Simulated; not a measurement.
# Pb3Ce, PBE: a self-consistent calculation at fixed positions

Program: an electronic-structure code (development build), plane waves with its own PAW datasets. The cell matches entry 5910024 of the Crystallography Open Database, at 1.020 times its volume per atom.

## Input

Lengths are in Å, energies in eV and positions fractional. Keys for the starting density, mixing and convergence are left out.

```yaml
crystal:
  lattice:
    - [4.895737, 0.0, 0.0]
    - [0.0, 4.895737, 0.0]
    - [0.0, 0.0, 4.895737]
  atoms:
    - { symbol: Pb, position: [0.0, 0.5, 0.5] }
    - { symbol: Pb, position: [0.5, 0.0, 0.5] }
    - { symbol: Pb, position: [0.5, 0.5, 0.0] }
    - { symbol: Ce, position: [0.0, 0.0, 0.0] }
kpoints:
  mp_grid: { grid: [4, 4, 4], shift: [0.0, 0.0, 0.0] }
magnetization:
  spin_polarized: false
scf:
  occupations: { method: fermi_dirac }
  lower_state_search: "off"
hamiltonian:
  pseudopotentials: { kind: paw }
  xc: pbe
basis:
  ecutwfc: 420
```

## Result

- Free energy: -42296.2890 eV per cell, -10574.0722 eV per atom (its zero depends on the PAW datasets)
- Energy extrapolated to zero smearing: -42296.1693 eV per cell
- Valence electrons: 54
- k-points at the start of the run: 10
- Spin: not polarised

Electrons near each atom are the smooth valence density's integral over a sphere (radii in Å: Pb 1.40, Ce 1.40). The spheres may overlap, only waves up to 11 Å⁻¹ are summed, and the values aren't ionic charges.

| Atom | Electrons |
|---|---|
| Pb 1 | 12.05 |
| Pb 2 | 12.05 |
| Pb 3 | 12.05 |
| Ce 4 | 9.31 |

Long-wave Fourier components of the smooth valence density, as its integral over the cell times exp(-iG·r), in electrons:

| h k l | d, Å | Re | Im |
|---|---|---|---|
| 0 0 1 | 4.896 | -2.70 | 0.00 |
| 0 1 0 | 4.896 | -2.70 | 0.00 |
| 1 0 0 | 4.896 | -2.70 | 0.00 |
| 0 1 1 | 3.462 | -3.00 | 0.00 |
| 0 1 -1 | 3.462 | -3.00 | 0.00 |
| 1 0 1 | 3.462 | -3.00 | 0.00 |
| 1 0 -1 | 3.462 | -3.00 | 0.00 |
| 1 1 0 | 3.462 | -3.00 | 0.00 |
| 1 -1 0 | 3.462 | -3.00 | 0.00 |
| 1 1 1 | 2.827 | 25.0 | 0.00 |
| 1 1 -1 | 2.827 | 25.0 | 0.00 |
| 1 -1 1 | 2.827 | 25.0 | 0.00 |
| 1 -1 -1 | 2.827 | 25.0 | 0.00 |
| 0 0 2 | 2.448 | 20.5 | 0.00 |

This state isn't known to be the ground state.
